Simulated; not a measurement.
# LiSi3V, a composed functional: a self-consistent calculation at fixed positions

Program: an electronic-structure code (development build), plane waves with its own PAW datasets. The cell is a known structure type with other elements put in, at an estimated volume. It was generated, and needn't be a real material.

## Input

Lengths are in Å, energies in eV and positions fractional. Keys for the starting density, mixing and convergence are left out.

```yaml
crystal:
  lattice:
    - [0.0, 4.080629, 0.0]
    - [4.080629, 0.0, 0.0]
    - [2.040315, 2.040315, -5.18745]
  atoms:
    - { symbol: Li, position: [0.626, 0.626, 0.748] }
    - { symbol: Si, position: [0.752, 0.252, 0.496] }
    - { symbol: Si, position: [0.252, 0.752, 0.496] }
    - { symbol: V, position: [0.0, 0.0, 0.0], spin: 2.0 }
    - { symbol: Si, position: [0.391, 0.391, 0.218] }
kpoints:
  mp_grid: { grid: [3, 3, 2], shift: [0, 0, 0] }
magnetization:
  spin_polarized: true
scf:
  occupations: { method: fermi_dirac }
hamiltonian:
  pseudopotentials: { kind: paw }
  xc:
    exchange: pbe
    correlation: pbe
    exx: { coeff: 0.249, omega: 0.234 }
basis:
  ecutwfc: 420
```

## Result

The hybrid ran on the mesh above. Its free energy and density were then corrected to a 5×5×4 mesh, by adding the change that a PBE run showed between the two meshes.

- Free energy: -5022.6470 eV per cell, -1004.5294 eV per atom (its zero depends on the PAW datasets)
- Valence electrons: 28
- k-points at the start of the run: 8
- Spin: collinear
- Total spin moment of the cell: about 3.3 μB

Electrons near each atom are the smooth valence density's integral over a sphere (radii in Å: Li 1.40, Si 1.40, V 1.40). The spheres may overlap, only waves up to 11 Å⁻¹ are summed, and the values aren't ionic charges. The spin moments are the program's own, from other spheres that don't overlap.

| Atom | Electrons | Spin moment, μB |
|---|---|---|
| Li 1 | 3.33 | 0.01 |
| Si 2 | 3.24 | 0.00 |
| Si 3 | 3.24 | 0.00 |
| V 4 | 11.55 | 2.88 |
| Si 5 | 3.41 | 0.00 |

Long-wave Fourier components of the smooth valence density, as its integral over the cell times exp(-iG·r), in electrons:

| h k l | d, Å | Re | Im |
|---|---|---|---|
| 0 0 1 | 5.188 | 6.14 | -0.21 |
| 0 1 0 | 3.797 | 6.61 | 0.42 |
| 0 1 1 | 3.797 | 6.62 | -0.43 |
| 1 0 0 | 3.797 | 6.61 | 0.42 |
| 1 0 1 | 3.797 | 6.62 | -0.43 |
| 1 -1 0 | 2.885 | 8.97 | 0.00 |
| 1 1 1 | 2.885 | 9.04 | 0.00 |
| 0 1 2 | 2.638 | 9.14 | -0.64 |
| 0 1 -1 | 2.638 | 9.15 | 0.64 |
| 1 0 2 | 2.638 | 9.14 | -0.64 |
| 1 0 -1 | 2.638 | 9.15 | 0.64 |
| 0 0 2 | 2.594 | 6.29 | -0.23 |
| 1 -1 1 | 2.522 | 8.34 | 1.22 |
| 1 -1 -1 | 2.522 | 8.34 | -1.22 |

This state isn't known to be the ground state.
